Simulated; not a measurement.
# Cd3ZnAs6Br2, PBE: a self-consistent calculation at fixed positions

Program: an electronic-structure code (development build), plane waves with its own PAW datasets. The cell is a crystal's, with a point defect. It was generated, and needn't be a real material.

## Input

Lengths are in Å, energies in eV and positions fractional. Keys for the starting density, mixing and convergence are left out.

```yaml
crystal:
  lattice:
    - [4.001922, 4.582349, 0.014185]
    - [3.976511, -4.559968, -0.028765]
    - [1.520709, -0.031529, -7.643105]
  atoms:
    - { symbol: Cd, position: [0.141931, 0.859448, 0.986037] }
    - { symbol: Zn, position: [0.85338, 0.158272, 0.476992] }
    - { symbol: Cd, position: [0.692744, 0.38776, 0.907628] }
    - { symbol: Cd, position: [0.318149, 0.625373, 0.408885] }
    - { symbol: As, position: [0.164505, 0.080488, 0.664169] }
    - { symbol: As, position: [0.093775, 0.168471, 0.192174] }
    - { symbol: As, position: [0.999182, 0.439934, 0.975194] }
    - { symbol: As, position: [0.434, 0.037391, 0.448847] }
    - { symbol: As, position: [0.409208, 0.297685, 0.227222] }
    - { symbol: As, position: [0.340188, 0.400993, 0.692965] }
    - { symbol: Br, position: [0.638957, 0.879432, 0.967732] }
    - { symbol: Br, position: [0.87151, 0.598207, 0.461814] }
kpoints:
  mp_grid: { grid: [3, 3, 3], shift: [0.5, 0.5, 0.5] }
magnetization:
  spin_polarized: false
scf:
  occupations: { method: fermi_dirac, width: 0.0326 }
  lower_state_search: "off"
hamiltonian:
  pseudopotentials: { kind: paw }
  xc: pbe
total_charge: -1
basis:
  ecutwfc: 420
```

## Result

- Free energy: -62772.4070 eV per cell, -5231.0339 eV per atom (its zero depends on the PAW datasets)
- Energy extrapolated to zero smearing: -62772.3958 eV per cell
- Valence electrons: 177
- k-points at the start of the run: 14
- Spin: not polarised

Electrons near each atom are the smooth valence density's integral over a sphere (radii in Å: Cd 1.40, Zn 1.40, As 1.40, Br 1.40). The spheres may overlap, only waves up to 11 Å⁻¹ are summed, and the values aren't ionic charges.

| Atom | Electrons |
|---|---|
| Cd 1 | 18.80 |
| Zn 2 | 11.21 |
| Cd 3 | 19.25 |
| Cd 4 | 18.94 |
| As 5 | 14.59 |
| As 6 | 14.68 |
| As 7 | 14.89 |
| As 8 | 14.52 |
| As 9 | 14.79 |
| As 10 | 14.39 |
| Br 11 | 6.09 |
| Br 12 | 6.12 |

Long-wave Fourier components of the smooth valence density, as its integral over the cell times exp(-iG·r), in electrons:

| h k l | d, Å | Re | Im |
|---|---|---|---|
| 0 0 1 | 7.640 | 2.88 | -4.11 |
| 1 0 0 | 5.965 | 4.94 | -39.1 |
| 0 1 0 | 5.922 | -5.51 | -33.6 |
| 0 1 1 | 5.078 | -11.9 | -5.61 |
| 1 0 1 | 5.069 | 13.5 | 20.8 |
| 1 -1 0 | 4.571 | 2.74 | -13.7 |
| 1 0 -1 | 4.404 | 32.8 | 10.9 |
| 0 1 -1 | 4.364 | -11.4 | 7.62 |
| 1 -1 -1 | 3.939 | -17.2 | -29.2 |
| 1 1 0 | 3.911 | 18.5 | -10.0 |
| 1 -1 1 | 3.906 | 7.35 | -25.4 |
| 0 0 2 | 3.820 | 30.4 | 18.8 |
| 1 1 1 | 3.798 | 10.3 | -6.73 |
| 0 1 2 | 3.464 | -12.9 | 8.23 |

This state isn't known to be the ground state.
